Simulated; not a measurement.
# Mn2Ag2O6, r2SCAN +U: a self-consistent calculation at fixed positions

Program: an electronic-structure code (development build), plane waves with its own PAW datasets. The cell is a known structure type with other elements put in, at an estimated volume. It was generated, and needn't be a real material.

## Input

Lengths are in Å, energies in eV and positions fractional. Keys for the starting density, mixing and convergence are left out.

```yaml
crystal:
  lattice:
    - [5.27110224, 0.0, 0.0]
    - [-2.63555162, 4.56491054, 0.0]
    - [0.0, -3.04327072, 4.88468908]
  atoms:
    - { symbol: Mn, position: [0.3602, 0.7204, 0.0806] }
    - { symbol: Mn, position: [0.6398, 0.2796, 0.9194] }
    - { symbol: Ag, position: [0.1478, 0.2956, 0.4434] }
    - { symbol: Ag, position: [0.8522, 0.7044, 0.5566] }
    - { symbol: O, position: [0.5626, 0.5144, 0.7278] }
    - { symbol: O, position: [0.2134, 0.776, 0.7278] }
    - { symbol: O, position: [0.9518, 0.1652, 0.7278] }
    - { symbol: O, position: [0.4374, 0.4856, 0.2722] }
    - { symbol: O, position: [0.7866, 0.224, 0.2722] }
    - { symbol: O, position: [0.0482, 0.8348, 0.2722] }
kpoints:
  mp_grid: { grid: [4, 5, 4], shift: [0.0, 0.0, 0.0] }
magnetization:
  spin_polarized: false
scf:
  occupations: { method: fermi_dirac }
  lower_state_search: "off"
hamiltonian:
  pseudopotentials: { kind: paw }
  xc: r2scan
  hubbard:
    projectors: all-electron-ortho-atomic
    sites: [{ species: Mn, l: d, u_eff: 3.03 }]
basis:
  ecutwfc: 500
```

## Result

- Free energy: -26406.8555 eV per cell, -2640.6856 eV per atom (its zero depends on the PAW datasets)
- Energy extrapolated to zero smearing: -26406.7723 eV per cell
- Valence electrons: 104
- k-points at the start of the run: 42
- Spin: not polarised

Electrons near each atom are the smooth valence density's integral over a sphere (radii in Å: Mn 1.40, Ag 1.40, O 0.95). The spheres may overlap, only waves up to 11 Å⁻¹ are summed, and the values aren't ionic charges.

| Atom | Electrons |
|---|---|
| Mn 1 | 13.94 |
| Mn 2 | 13.94 |
| Ag 3 | 18.89 |
| Ag 4 | 18.89 |
| O 5 | 5.65 |
| O 6 | 5.65 |
| O 7 | 5.65 |
| O 8 | 5.65 |
| O 9 | 5.65 |
| O 10 | 5.65 |

Eigenvalues of the Hubbard occupation matrices (for one spin):

- Mn 1 3d: 0.22 0.22 0.23 0.98 0.98
- Mn 2 3d: 0.22 0.22 0.23 0.98 0.98

Long-wave Fourier components of the smooth valence density, as its integral over the cell times exp(-iG·r), in electrons:

| h k l | d, Å | Re | Im |
|---|---|---|---|
| 0 0 1 | 4.885 | -12.1 | 0.00 |
| 0 1 -1 | 4.358 | 5.45 | 0.00 |
| 1 0 0 | 4.358 | 5.45 | 0.00 |
| 1 -1 0 | 4.358 | 5.45 | 0.00 |
| 0 1 0 | 3.874 | -15.7 | 0.00 |
| 1 -1 1 | 3.874 | -15.7 | 0.00 |
| 1 0 -1 | 3.874 | -15.7 | 0.00 |
| 0 1 -2 | 2.857 | -36.5 | 0.00 |
| 1 0 1 | 2.857 | -36.5 | 0.00 |
| 1 -1 -1 | 2.857 | -36.5 | 0.00 |
| 1 -2 1 | 2.636 | 29.8 | 0.00 |
| 1 1 -1 | 2.636 | 29.8 | 0.00 |
| 2 -1 0 | 2.636 | 29.8 | 0.00 |
| 1 -1 2 | 2.466 | 2.97 | 0.00 |

This state isn't known to be the ground state.
